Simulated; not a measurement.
# Pt4As8, PBE: a self-consistent calculation at fixed positions

Program: an electronic-structure code (development build), plane waves with its own PAW datasets. The cell is disordered. It was generated, and needn't be a real material.

## Input

Lengths are in Å, energies in eV and positions fractional. Keys for the starting density, mixing and convergence are left out.

```yaml
crystal:
  lattice:
    - [6.098593, -0.341831, -1.068106]
    - [0.240395, 5.857143, 0.665286]
    - [0.069799, 0.09413, 6.48901]
  atoms:
    - { symbol: Pt, position: [0.580439, 0.869448, 0.437788] }
    - { symbol: Pt, position: [0.818124, 0.644066, 0.785935] }
    - { symbol: Pt, position: [0.205645, 0.609766, 0.285343] }
    - { symbol: Pt, position: [0.206027, 0.829361, 0.64801] }
    - { symbol: As, position: [0.327041, 0.196581, 0.226283] }
    - { symbol: As, position: [0.001249, 0.23919, 0.92962] }
    - { symbol: As, position: [0.607839, 0.150824, 0.742383] }
    - { symbol: As, position: [0.910794, 0.317143, 0.522374] }
    - { symbol: As, position: [0.445158, 0.874983, 0.024222] }
    - { symbol: As, position: [0.426973, 0.468385, 0.899865] }
    - { symbol: As, position: [0.758436, 0.589133, 0.189747] }
    - { symbol: As, position: [0.952408, 0.981981, 0.274627] }
kpoints:
  mp_grid: { grid: [3, 3, 3], shift: [0.5, 0.5, 0.5] }
magnetization:
  spin_polarized: false
scf:
  occupations: { method: gaussian, width: 0.1103 }
  lower_state_search: "off"
hamiltonian:
  pseudopotentials: { kind: paw }
  xc: pbe
basis:
  ecutwfc: 420
```

## Result

- Free energy: -88937.5899 eV per cell, -7411.4658 eV per atom (its zero depends on the PAW datasets)
- Energy extrapolated to zero smearing: -88937.5739 eV per cell
- Valence electrons: 192
- k-points at the start of the run: 14
- Spin: not polarised

Electrons near each atom are the smooth valence density's integral over a sphere (radii in Å: Pt 1.40, As 1.40). The spheres may overlap, only waves up to 11 Å⁻¹ are summed, and the values aren't ionic charges.

| Atom | Electrons |
|---|---|
| Pt 1 | 16.94 |
| Pt 2 | 16.85 |
| Pt 3 | 16.86 |
| Pt 4 | 16.80 |
| As 5 | 14.09 |
| As 6 | 14.04 |
| As 7 | 13.99 |
| As 8 | 13.90 |
| As 9 | 14.13 |
| As 10 | 13.99 |
| As 11 | 14.04 |
| As 12 | 14.06 |

Long-wave Fourier components of the smooth valence density, as its integral over the cell times exp(-iG·r), in electrons:

| h k l | d, Å | Re | Im |
|---|---|---|---|
| 0 0 1 | 6.355 | 3.01 | -5.39 |
| 1 0 0 | 6.118 | -1.60 | 1.97 |
| 0 1 0 | 5.851 | 2.28 | 14.2 |
| 1 0 -1 | 4.807 | 2.58 | -1.04 |
| 0 1 1 | 4.597 | -6.23 | -13.2 |
| 1 -1 0 | 4.258 | -12.4 | 5.87 |
| 1 1 0 | 4.200 | -7.83 | -16.3 |
| 1 0 1 | 4.093 | -24.8 | -9.32 |
| 0 1 -1 | 4.061 | -19.8 | -4.52 |
| 1 -1 -1 | 3.920 | 11.7 | 13.5 |
| 1 1 -1 | 3.538 | -6.29 | -17.0 |
| 1 1 1 | 3.471 | -2.12 | 5.36 |
| 1 -1 1 | 3.248 | 30.6 | -20.4 |
| 0 0 2 | 3.177 | -23.7 | 10.8 |

This state isn't known to be the ground state.
